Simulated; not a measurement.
# V4Hf2, a composed functional: a self-consistent calculation at fixed positions

Program: an electronic-structure code (development build), plane waves with its own PAW datasets. The cell is a crystal's, with a point defect. It was generated, and needn't be a real material.

## Input

Lengths are in Å, energies in eV and positions fractional. Keys for the starting density, mixing and convergence are left out.

```yaml
crystal:
  lattice:
    - [0.159616, 3.664437, 3.780114]
    - [3.837353, 0.050065, 3.889665]
    - [3.786742, 3.723377, 0.100676]
  atoms:
    - { symbol: V, position: [0.630308, 0.62279, 0.612935], spin: 2.0 }
    - { symbol: Hf, position: [0.133246, 0.616739, 0.617412] }
    - { symbol: V, position: [0.618882, 0.617291, 0.135221], spin: 2.0 }
    - { symbol: V, position: [0.633744, 0.124209, 0.630068], spin: 2.0 }
    - { symbol: Hf, position: [0.013477, 0.995545, 0.990195] }
    - { symbol: V, position: [0.236713, 0.266791, 0.245417], spin: 2.0 }
kpoints:
  mp_grid: { grid: [4, 4, 4], shift: [0, 0, 0] }
magnetization:
  spin_polarized: true
scf:
  occupations: { method: fermi_dirac }
hamiltonian:
  pseudopotentials: { kind: paw }
  xc:
    exchange: pbe
    correlation: pbe
    exx: [{ coeff: 0.158, omega: 0.798 }, { coeff: 0.072 }]
basis:
  ecutwfc: 420
```

## Result

- Free energy: -43086.6519 eV per cell, -7181.1086 eV per atom (its zero depends on the PAW datasets)
- Energy extrapolated to zero smearing: -43086.5807 eV per cell
- Valence electrons: 104
- k-points at the start of the run: 36
- Spin: collinear
- Total spin moment of the cell: about -2.5 μB

Electrons near each atom are the smooth valence density's integral over a sphere (radii in Å: V 1.40, Hf 1.40). The spheres may overlap, only waves up to 11 Å⁻¹ are summed, and the values aren't ionic charges. The spin moments are the program's own, from other spheres that don't overlap.

| Atom | Electrons | Spin moment, μB |
|---|---|---|
| V 1 | 12.32 | -1.36 |
| Hf 2 | 24.47 | -0.12 |
| V 3 | 12.39 | -1.18 |
| V 4 | 12.35 | -1.22 |
| Hf 5 | 23.90 | -0.07 |
| V 6 | 11.88 | 2.14 |

Long-wave Fourier components of the smooth valence density, as its integral over the cell times exp(-iG·r), in electrons:

| h k l | d, Å | Re | Im |
|---|---|---|---|
| 1 1 1 | 4.422 | -1.37 | -11.7 |
| 0 1 0 | 4.342 | -3.45 | 11.3 |
| 0 0 1 | 4.270 | -2.39 | 11.6 |
| 1 0 0 | 4.178 | 14.2 | -5.40 |
| 1 1 0 | 3.780 | 11.2 | 9.33 |
| 0 1 1 | 3.727 | 13.3 | -7.51 |
| 1 0 1 | 3.668 | 9.95 | 8.60 |
| 1 2 1 | 2.731 | 32.5 | 1.99 |
| 1 1 2 | 2.654 | 31.8 | 1.31 |
| 0 1 -1 | 2.637 | 31.6 | -3.04 |
| 2 1 1 | 2.627 | 14.8 | -1.23 |
| 1 0 -1 | 2.583 | 14.6 | -2.03 |
| 1 -1 0 | 2.576 | 14.5 | 1.27 |
| 2 2 1 | 2.310 | 28.1 | -22.4 |

This state isn't known to be the ground state.
